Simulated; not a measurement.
# Tm2Cs2Se6Zn2, revPBE: a self-consistent calculation at fixed positions

Program: an electronic-structure code (development build), plane waves with its own PAW datasets. The cell matches entry 4317675 of the Crystallography Open Database, at 0.981 times its volume per atom.

## Input

Lengths are in Å, energies in eV and positions fractional. Keys for the starting density, mixing and convergence are left out.

```yaml
crystal:
  lattice:
    - [2.03855192, 7.86064428, 0.0]
    - [2.03855192, -7.86064428, 0.0]
    - [0.0, 0.0, -10.74710266]
  atoms:
    - { symbol: Tm, position: [0.0, 0.0, 0.0] }
    - { symbol: Tm, position: [0.0, 0.0, 0.5] }
    - { symbol: Cs, position: [0.7413, 0.2587, 0.75] }
    - { symbol: Cs, position: [0.2587, 0.7413, 0.25] }
    - { symbol: Se, position: [0.38229, 0.61771, 0.94409] }
    - { symbol: Se, position: [0.61771, 0.38229, 0.44409] }
    - { symbol: Se, position: [0.61771, 0.38229, 0.05591] }
    - { symbol: Se, position: [0.38229, 0.61771, 0.55591] }
    - { symbol: Se, position: [0.05456, 0.94544, 0.75] }
    - { symbol: Se, position: [0.94544, 0.05456, 0.25] }
    - { symbol: Zn, position: [0.45985, 0.54015, 0.75] }
    - { symbol: Zn, position: [0.54015, 0.45985, 0.25] }
kpoints:
  mp_grid: { grid: [5, 5, 2], shift: [0.0, 0.0, 0.5] }
magnetization:
  spin_polarized: false
scf:
  occupations: { method: methfessel_paxton, width: 0.0194 }
hamiltonian:
  pseudopotentials: { kind: paw }
  xc: revpbe
basis:
  ecutwfc: 420
```

## Result

- Free energy: -76695.5807 eV per cell, -6391.2984 eV per atom (its zero depends on the PAW datasets)
- Energy extrapolated to zero smearing: -76695.5804 eV per cell
- Valence electrons: 184
- k-points at the start of the run: 9
- Spin: not polarised

Electrons near each atom are the smooth valence density's integral over a sphere (radii in Å: Tm 1.40, Cs 1.40, Se 1.40, Zn 1.40). The spheres may overlap, only waves up to 11 Å⁻¹ are summed, and the values aren't ionic charges.

| Atom | Electrons |
|---|---|
| Tm 1 | 20.87 |
| Tm 2 | 20.87 |
| Cs 3 | 6.69 |
| Cs 4 | 6.69 |
| Se 5 | 15.10 |
| Se 6 | 15.10 |
| Se 7 | 15.10 |
| Se 8 | 15.10 |
| Se 9 | 15.13 |
| Se 10 | 15.13 |
| Zn 11 | 11.38 |
| Zn 12 | 11.38 |

Long-wave Fourier components of the smooth valence density, as its integral over the cell times exp(-iG·r), in electrons:

| h k l | d, Å | Re | Im |
|---|---|---|---|
| 1 -1 0 | 7.861 | 76.4 | 0.00 |
| 1 -1 1 | 6.345 | -10.6 | 0.00 |
| 1 -1 -1 | 6.345 | 10.6 | 0.00 |
| 0 0 2 | 5.374 | 21.5 | 0.00 |
| 1 -1 2 | 4.436 | 13.7 | 0.00 |
| 1 -1 -2 | 4.436 | 13.7 | 0.00 |
| 0 1 0 | 3.946 | 3.34 | 0.00 |
| 1 0 0 | 3.946 | 3.34 | 0.00 |
| 2 -2 0 | 3.930 | 10.0 | 0.00 |
| 0 1 1 | 3.705 | -15.9 | 0.00 |
| 0 1 -1 | 3.705 | 15.9 | 0.00 |
| 1 0 1 | 3.705 | 15.9 | 0.00 |
| 1 0 -1 | 3.705 | -15.9 | 0.00 |
| 2 -2 1 | 3.691 | 3.53 | 0.00 |

This state isn't known to be the ground state.
